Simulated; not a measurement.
# Ti2Ge2Tb2, PBE +U: a self-consistent calculation at fixed positions

Program: an electronic-structure code (development build), plane waves with its own PAW datasets. The cell is strained, with displaced atoms. It was generated, and needn't be a real material.

## Input

Lengths are in Å, energies in eV and positions fractional. Keys for the starting density, mixing and convergence are left out.

```yaml
crystal:
  lattice:
    - [4.026377, -0.011614, -0.023075]
    - [-0.011614, 3.965447, -0.002615]
    - [-0.04362, -0.004942, 7.571152]
  atoms:
    - { symbol: Ti, position: [0.750867, 0.19479, 0.027696] }
    - { symbol: Ti, position: [0.245861, 0.811, 0.026653] }
    - { symbol: Ge, position: [0.244964, 0.279852, 0.265963] }
    - { symbol: Ge, position: [0.760432, 0.723032, 0.750996] }
    - { symbol: Tb, position: [0.254572, 0.214124, 0.659328] }
    - { symbol: Tb, position: [0.786436, 0.729522, 0.373681] }
kpoints:
  mp_grid: { grid: [5, 5, 3], shift: [0.5, 0.0, 0.0] }
magnetization:
  spin_polarized: true
scf:
  occupations: { method: fermi_dirac }
hamiltonian:
  pseudopotentials: { kind: paw }
  xc: pbe
  hubbard:
    projectors: all-electron-ortho-atomic
    sites: [{ species: Tb, l: f, u: 4.11, j: 0.58 }]
basis:
  ecutwfc: 420
```

## Result

- Free energy: -33479.2224 eV per cell, -5579.8704 eV per atom (its zero depends on the PAW datasets)
- Energy extrapolated to zero smearing: -33479.1475 eV per cell
- Valence electrons: 90
- k-points at the start of the run: 38
- Spin: collinear
- Total spin moment of the cell: about 11.4 μB

Electrons near each atom are the smooth valence density's integral over a sphere (radii in Å: Ti 1.40, Ge 1.40, Tb 1.40). The spheres may overlap, only waves up to 11 Å⁻¹ are summed, and the values aren't ionic charges. The spin moments are the program's own, from other spheres that don't overlap.

| Atom | Electrons | Spin moment, μB |
|---|---|---|
| Ti 1 | 10.95 | -0.57 |
| Ti 2 | 10.98 | -0.55 |
| Ge 3 | 13.29 | -0.02 |
| Ge 4 | 13.16 | -0.02 |
| Tb 5 | 16.78 | 6.15 |
| Tb 6 | 16.86 | 6.11 |

Long-wave Fourier components of the smooth valence density, as its integral over the cell times exp(-iG·r), in electrons:

| h k l | d, Å | Re | Im |
|---|---|---|---|
| 0 0 1 | 7.571 | -1.01 | -1.43 |
| 1 0 0 | 4.026 | 4.17 | -0.36 |
| 0 1 0 | 3.965 | 3.69 | 0.17 |
| 0 0 2 | 3.785 | -11.4 | -2.23 |
| 1 0 -1 | 3.572 | -0.43 | 1.36 |
| 1 0 1 | 3.538 | -2.86 | -2.86 |
| 0 1 -1 | 3.515 | 6.79 | -3.98 |
| 0 1 1 | 3.511 | 4.47 | 1.61 |
| 1 -1 0 | 2.833 | 26.4 | -7.07 |
| 1 1 0 | 2.817 | -27.2 | -0.65 |
| 1 0 -2 | 2.774 | 17.7 | 1.40 |
| 1 0 2 | 2.742 | -18.7 | 6.78 |
| 0 1 -2 | 2.740 | 25.1 | 9.42 |
| 0 1 2 | 2.736 | -11.4 | -1.67 |

This state isn't known to be the ground state. An open f shell has many self-consistent states, and a run often ends in a higher one.
